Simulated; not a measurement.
# Ba2Co2P2F2, PBE +U: a self-consistent calculation at fixed positions

Program: an electronic-structure code (development build), plane waves with its own PAW datasets. The cell is a known structure type with other elements put in, at an estimated volume. It was generated, and needn't be a real material.

## Input

Lengths are in Å, energies in eV and positions fractional. Keys for the starting density, mixing and convergence are left out.

```yaml
crystal:
  lattice:
    - [4.083669, 0.0, 0.0]
    - [0.0, 4.083669, 0.0]
    - [0.0, 0.0, 9.292074]
  atoms:
    - { symbol: Ba, position: [0.25, 0.25, 0.33177] }
    - { symbol: Ba, position: [0.75, 0.75, 0.66823] }
    - { symbol: Co, position: [0.25, 0.75, 0.0], spin: 3.0 }
    - { symbol: Co, position: [0.75, 0.25, 0.0], spin: 3.0 }
    - { symbol: P, position: [0.75, 0.75, 0.1491] }
    - { symbol: P, position: [0.25, 0.25, 0.8509] }
    - { symbol: F, position: [0.25, 0.75, 0.5] }
    - { symbol: F, position: [0.75, 0.25, 0.5] }
kpoints:
  mp_grid: { grid: [5, 5, 2], shift: [0.0, 0.0, 0.5] }
magnetization:
  spin_polarized: true
scf:
  occupations: { method: fermi_dirac }
hamiltonian:
  pseudopotentials: { kind: paw }
  xc: pbe
  hubbard:
    projectors: all-electron-ortho-atomic
    sites: [{ species: Co, l: d, u_eff: 3.89 }]
    double_counting: amf
basis:
  ecutwfc: 420
```

## Result

- Free energy: -25289.8123 eV per cell, -3161.2265 eV per atom (its zero depends on the PAW datasets)
- Energy extrapolated to zero smearing: -25289.7562 eV per cell
- Valence electrons: 78
- k-points at the start of the run: 25 (the crystal's symmetry wasn't imposed)
- Spin: collinear, with every site's spin moment under 0.01 μB

Electrons near each atom are the smooth valence density's integral over a sphere (radii in Å: Ba 1.40, Co 1.39, P 1.39, F 0.96). The spheres may overlap, only waves up to 11 Å⁻¹ are summed, and the values aren't ionic charges.

| Atom | Electrons |
|---|---|
| Ba 1 | 7.44 |
| Ba 2 | 7.44 |
| Co 3 | 16.37 |
| Co 4 | 16.37 |
| P 5 | 4.54 |
| P 6 | 4.54 |
| F 7 | 6.73 |
| F 8 | 6.73 |

Long-wave Fourier components of the smooth valence density, as its integral over the cell times exp(-iG·r), in electrons:

| h k l | d, Å | Re | Im |
|---|---|---|---|
| 0 0 1 | 9.292 | 15.9 | 0.00 |
| 0 0 2 | 4.646 | 34.0 | 0.00 |
| 0 1 1 | 3.739 | -4.14 | 0.00 |
| 0 1 -1 | 3.739 | 4.14 | 0.00 |
| 1 0 1 | 3.739 | -4.14 | 0.00 |
| 1 0 -1 | 3.739 | 4.14 | 0.00 |
| 0 0 3 | 3.097 | 17.7 | 0.00 |
| 0 1 2 | 3.067 | 9.72 | 0.00 |
| 0 1 -2 | 3.067 | -9.72 | 0.00 |
| 1 0 2 | 3.067 | 9.72 | 0.00 |
| 1 0 -2 | 3.067 | -9.72 | 0.00 |
| 1 1 0 | 2.888 | 25.6 | 0.00 |
| 1 -1 0 | 2.888 | -25.7 | 0.00 |
| 1 1 1 | 2.757 | 14.6 | 0.00 |

This state isn't known to be the ground state.
